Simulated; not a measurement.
# Br4Rb2I2Pd, a composed functional: a self-consistent calculation at fixed positions

Program: an electronic-structure code (development build), plane waves with its own PAW datasets. The cell matches entry 1535202 of the Crystallography Open Database, at 1.004 times its volume per atom.

## Input

Lengths are in Å, energies in eV and positions fractional. Keys for the starting density, mixing and convergence are left out.

```yaml
crystal:
  lattice:
    - [-4.210996, 4.210996, 4.517937]
    - [4.210996, -4.210996, 4.517937]
    - [4.210996, 4.210996, -4.517937]
  atoms:
    - { symbol: Br, position: [0.2043, 0.2043, 0.4086] }
    - { symbol: Br, position: [0.2043, 0.7957, 0.0] }
    - { symbol: Br, position: [0.7957, 0.7957, 0.5914] }
    - { symbol: Br, position: [0.7957, 0.2043, 0.0] }
    - { symbol: Rb, position: [0.25, 0.75, 0.5] }
    - { symbol: Rb, position: [0.75, 0.25, 0.5] }
    - { symbol: I, position: [0.3473, 0.3473, 0.0] }
    - { symbol: I, position: [0.6527, 0.6527, 0.0] }
    - { symbol: Pd, position: [0.0, 0.0, 0.0] }
kpoints:
  mp_grid: { grid: [2, 2, 2], shift: [0, 0, 0] }
magnetization:
  spin_polarized: false
scf:
  occupations: { method: gaussian, width: 0.0486 }
hamiltonian:
  pseudopotentials: { kind: paw }
  xc:
    exchange: hjs_pbesol
    correlation: pbesol
    exx: { coeff: 0.233, omega: 0.224 }
basis:
  ecutwfc: 420
```

## Result

The hybrid ran on the mesh above. Its free energy and density were then corrected to a 3×3×3 mesh, by adding the change that a PBEsol run showed between the two meshes.

- Free energy: -39314.8049 eV per cell, -4368.3117 eV per atom (its zero depends on the PAW datasets)
- Valence electrons: 98
- k-points at the start of the run: 4
- Spin: not polarised

Electrons near each atom are the smooth valence density's integral over a sphere (radii in Å: Br 1.40, Rb 1.40, I 1.40, Pd 1.40). The spheres may overlap, only waves up to 11 Å⁻¹ are summed, and the values aren't ionic charges.

| Atom | Electrons |
|---|---|
| Br 1 | 6.10 |
| Br 2 | 6.10 |
| Br 3 | 6.10 |
| Br 4 | 6.10 |
| Rb 5 | 7.43 |
| Rb 6 | 7.43 |
| I 7 | 15.01 |
| I 8 | 15.01 |
| Pd 9 | 17.38 |

Long-wave Fourier components of the smooth valence density, as its integral over the cell times exp(-iG·r), in electrons:

| h k l | d, Å | Re | Im |
|---|---|---|---|
| 0 1 0 | 6.161 | 5.59 | 0.00 |
| 0 1 -1 | 6.161 | 5.59 | 0.00 |
| 1 0 0 | 6.161 | 5.59 | 0.00 |
| 1 0 -1 | 6.161 | 5.59 | 0.00 |
| 0 0 1 | 5.955 | 32.8 | 0.00 |
| 1 -1 0 | 5.955 | 32.8 | 0.00 |
| 1 1 -1 | 4.518 | 12.4 | 0.00 |
| 1 -1 1 | 4.211 | 35.7 | 0.00 |
| 1 -1 -1 | 4.211 | 35.7 | 0.00 |
| 0 2 -1 | 3.599 | 16.5 | 0.00 |
| 1 1 0 | 3.599 | 16.5 | 0.00 |
| 1 1 -2 | 3.599 | 16.5 | 0.00 |
| 2 0 -1 | 3.599 | 16.5 | 0.00 |
| 0 1 1 | 3.477 | -3.65 | 0.00 |

This state isn't known to be the ground state.
